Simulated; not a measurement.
# K4ZnAs2, PBE: a self-consistent calculation at fixed positions

Program: an electronic-structure code (development build), plane waves with its own PAW datasets. The cell is a known structure type with other elements put in, then strained and with its atoms displaced. It was generated, and needn't be a real material.

## Input

Lengths are in Å, energies in eV and positions fractional. Keys for the starting density, mixing and convergence are left out.

```yaml
crystal:
  lattice:
    - [5.714786, 0.000429, 0.001941]
    - [-2.857021, 4.946775, -0.001145]
    - [-2.854175, 1.64846, 9.107334]
  atoms:
    - { symbol: K, position: [0.20174, 0.782799, 0.624495] }
    - { symbol: K, position: [0.785973, 0.148349, 0.389682] }
    - { symbol: K, position: [0.369128, 0.632277, 0.166482] }
    - { symbol: K, position: [0.592911, 0.384701, 0.865907] }
    - { symbol: Zn, position: [0.042883, 0.995543, 0.988424] }
    - { symbol: As, position: [0.078266, 0.89025, 0.288163] }
    - { symbol: As, position: [0.902686, 0.072787, 0.740004] }
kpoints:
  mp_grid: { grid: [4, 4, 2], shift: [0.5, 0.5, 0.5] }
magnetization:
  spin_polarized: false
scf:
  occupations: { method: cold, width: 0.063 }
  lower_state_search: "off"
hamiltonian:
  pseudopotentials: { kind: paw }
  xc: pbe
basis:
  ecutwfc: 420
```

## Result

- Free energy: -19184.8933 eV per cell, -2740.6990 eV per atom (its zero depends on the PAW datasets)
- Energy extrapolated to zero smearing: -19184.8933 eV per cell
- Valence electrons: 78
- k-points at the start of the run: 16
- Spin: not polarised

Electrons near each atom are the smooth valence density's integral over a sphere (radii in Å: K 1.40, Zn 1.40, As 1.40). The spheres may overlap, only waves up to 11 Å⁻¹ are summed, and the values aren't ionic charges.

| Atom | Electrons |
|---|---|
| K 1 | 7.85 |
| K 2 | 7.86 |
| K 3 | 7.84 |
| K 4 | 7.84 |
| Zn 5 | 11.18 |
| As 6 | 13.90 |
| As 7 | 14.03 |

Long-wave Fourier components of the smooth valence density, as its integral over the cell times exp(-iG·r), in electrons:

| h k l | d, Å | Re | Im |
|---|---|---|---|
| 0 0 1 | 9.108 | 4.48 | 0.72 |
| 1 0 0 | 4.870 | 25.1 | -2.56 |
| 1 -1 -1 | 4.869 | 23.0 | -6.10 |
| 0 1 0 | 4.868 | 27.5 | 4.53 |
| 1 -1 0 | 4.654 | 11.6 | -1.54 |
| 1 0 -1 | 4.652 | 9.04 | -2.63 |
| 0 1 1 | 4.651 | 10.3 | -1.09 |
| 0 0 2 | 4.554 | -16.8 | 6.49 |
| 1 0 1 | 4.009 | -12.4 | -1.61 |
| 0 1 -1 | 4.007 | -14.4 | -3.24 |
| 1 -1 -2 | 4.006 | -11.8 | -11.1 |
| 1 -1 1 | 3.669 | 9.08 | -0.80 |
| 0 1 2 | 3.667 | 8.47 | 1.70 |
| 1 0 -2 | 3.667 | 8.09 | -4.24 |

This state isn't known to be the ground state.
